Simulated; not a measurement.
# CoN2C2S2, a composed functional +U: a self-consistent calculation at fixed positions

Program: an electronic-structure code (development build), plane waves with its own PAW datasets. The cell is strained, with displaced atoms. It was generated, and needn't be a real material.

## Input

Lengths are in Å, energies in eV and positions fractional. Keys for the starting density, mixing and convergence are left out.

```yaml
crystal:
  lattice:
    - [0.07128, 3.589941, 0.016595]
    - [5.199806, -1.692992, 0.090333]
    - [1.605148, 0.007048, -5.623723]
  atoms:
    - { symbol: Co, position: [0.01044, 0.989374, 0.005966] }
    - { symbol: "N", position: [0.854018, 0.727681, 0.814669] }
    - { symbol: "N", position: [0.150805, 0.275381, 0.165734] }
    - { symbol: C, position: [0.75926, 0.518243, 0.758591] }
    - { symbol: C, position: [0.229981, 0.473736, 0.214438] }
    - { symbol: S, position: [0.61197, 0.228538, 0.728333] }
    - { symbol: S, position: [0.37699, 0.749826, 0.274316] }
kpoints:
  mp_grid: { grid: [5, 4, 3], shift: [0.5, 0.0, 0.0] }
magnetization:
  spin_polarized: false
scf:
  occupations: { method: methfessel_paxton, width: 0.1448 }
  lower_state_search: "off"
hamiltonian:
  pseudopotentials: { kind: paw }
  xc: { exchange: { b88: 0.81, rpw86: 0.19 }, correlation: pbe }
  hubbard:
    projectors: all-electron-ortho-atomic
    sites: [{ species: Co, l: d, u_eff: 6.98 }]
basis:
  ecutwfc: 420
```

## Result

- Free energy: -8222.1680 eV per cell, -1174.5954 eV per atom (its zero depends on the PAW datasets)
- Energy extrapolated to zero smearing: -8222.1632 eV per cell
- Valence electrons: 47
- k-points at the start of the run: 31
- Spin: not polarised

Electrons near each atom are the smooth valence density's integral over a sphere (radii in Å: Co 1.39, N 1.02, C 1.06, S 1.32). The spheres may overlap, only waves up to 11 Å⁻¹ are summed, and the values aren't ionic charges.

| Atom | Electrons |
|---|---|
| Co 1 | 16.72 |
| N 2 | 5.23 |
| N 3 | 5.43 |
| C 4 | 4.78 |
| C 5 | 5.07 |
| S 6 | 5.79 |
| S 7 | 5.80 |

Eigenvalues of the Hubbard occupation matrices (for one spin):

- Co 1 3d: 0.18 0.73 0.98 0.98 0.99

Long-wave Fourier components of the smooth valence density, as its integral over the cell times exp(-iG·r), in electrons:

| h k l | d, Å | Re | Im |
|---|---|---|---|
| 0 0 1 | 5.653 | 19.0 | -0.24 |
| 0 1 0 | 5.058 | 7.98 | 0.90 |
| 0 1 1 | 4.367 | 12.8 | 0.30 |
| 1 0 0 | 3.425 | 13.6 | -1.12 |
| 0 1 -1 | 3.365 | 13.0 | 0.48 |
| 1 -1 0 | 3.339 | 14.1 | -1.61 |
| 1 0 1 | 3.038 | 2.18 | -2.06 |
| 1 -1 -1 | 2.999 | 3.00 | -0.62 |
| 1 0 -1 | 2.832 | 26.2 | -0.88 |
| 0 0 2 | 2.826 | 0.09 | -2.02 |
| 0 1 2 | 2.791 | 9.88 | 0.02 |
| 1 -1 1 | 2.766 | 25.3 | -1.49 |
| 0 2 1 | 2.567 | 13.2 | 1.43 |
| 0 2 0 | 2.529 | 5.51 | 1.32 |

This state isn't known to be the ground state.
